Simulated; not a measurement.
# SrO6GeTe, a composed functional: a self-consistent calculation at fixed positions

Program: an electronic-structure code (development build), plane waves with its own PAW datasets. The cell is strained, with displaced atoms. It was generated, and needn't be a real material.

## Input

Lengths are in Å, energies in eV and positions fractional. Keys for the starting density, mixing and convergence are left out.

```yaml
crystal:
  lattice:
    - [2.624494, 4.283784, -0.026376]
    - [-2.651758, 4.299525, -0.052726]
    - [0.02811, -0.04872, 5.302417]
  atoms:
    - { symbol: Sr, position: [0.993805, 0.004047, 0.998904] }
    - { symbol: O, position: [0.38502, 0.622344, 0.309344] }
    - { symbol: O, position: [0.994092, 0.383999, 0.304906] }
    - { symbol: O, position: [0.641676, 0.991138, 0.310891] }
    - { symbol: O, position: [0.006466, 0.613601, 0.691183] }
    - { symbol: O, position: [0.636565, 0.371102, 0.686904] }
    - { symbol: O, position: [0.385535, 0.993041, 0.686332] }
    - { symbol: Ge, position: [0.667264, 0.676598, 0.500463] }
    - { symbol: Te, position: [0.327614, 0.338298, 0.496708] }
kpoints:
  mp_grid: { grid: [4, 4, 4], shift: [0.0, 0.0, 0.0] }
magnetization:
  spin_polarized: false
scf:
  occupations: { method: tetrahedron }
  lower_state_search: "off"
hamiltonian:
  pseudopotentials: { kind: paw }
  xc: { exchange: { rpw86: 0.52, rpbe: 0.48 }, correlation: lyp }
basis:
  ecutwfc: 420
```

## Result

- Free energy: -18318.8111 eV per cell, -2035.4235 eV per atom (its zero depends on the PAW datasets)
- Valence electrons: 76
- k-points at the start of the run: 36
- Spin: not polarised

Electrons near each atom are the smooth valence density's integral over a sphere (radii in Å: Sr 1.40, O 0.95, Ge 1.40, Te 1.40). The spheres may overlap, only waves up to 11 Å⁻¹ are summed, and the values aren't ionic charges.

| Atom | Electrons |
|---|---|
| Sr 1 | 8.03 |
| O 2 | 5.86 |
| O 3 | 5.84 |
| O 4 | 5.80 |
| O 5 | 5.86 |
| O 6 | 5.82 |
| O 7 | 5.83 |
| Ge 8 | 14.66 |
| Te 9 | 15.46 |

Long-wave Fourier components of the smooth valence density, as the integral over the cell of the density times exp(-iG·r), in electrons:

| h k l | d, Å | Re | Im |
|---|---|---|---|
| 0 0 1 | 5.301 | -29.5 | -0.31 |
| 0 1 0 | 4.507 | -9.43 | 0.19 |
| 1 0 0 | 4.482 | -8.66 | 0.76 |
| 1 1 0 | 4.291 | -9.92 | 0.56 |
| 0 1 -1 | 3.465 | 16.4 | -0.96 |
| 1 0 -1 | 3.425 | 16.6 | -0.08 |
| 1 0 1 | 3.421 | 17.0 | -0.08 |
| 0 1 1 | 3.403 | 16.7 | -0.50 |
| 1 1 -1 | 3.366 | 16.8 | 0.00 |
| 1 1 1 | 3.306 | 17.4 | -0.20 |
| 0 0 2 | 2.651 | 3.02 | -0.05 |
| 1 -1 0 | 2.638 | 8.70 | 2.17 |
| 1 2 0 | 2.521 | 9.52 | -1.27 |
| 2 1 0 | 2.509 | 8.63 | 0.56 |

This state isn't known to be the ground state.
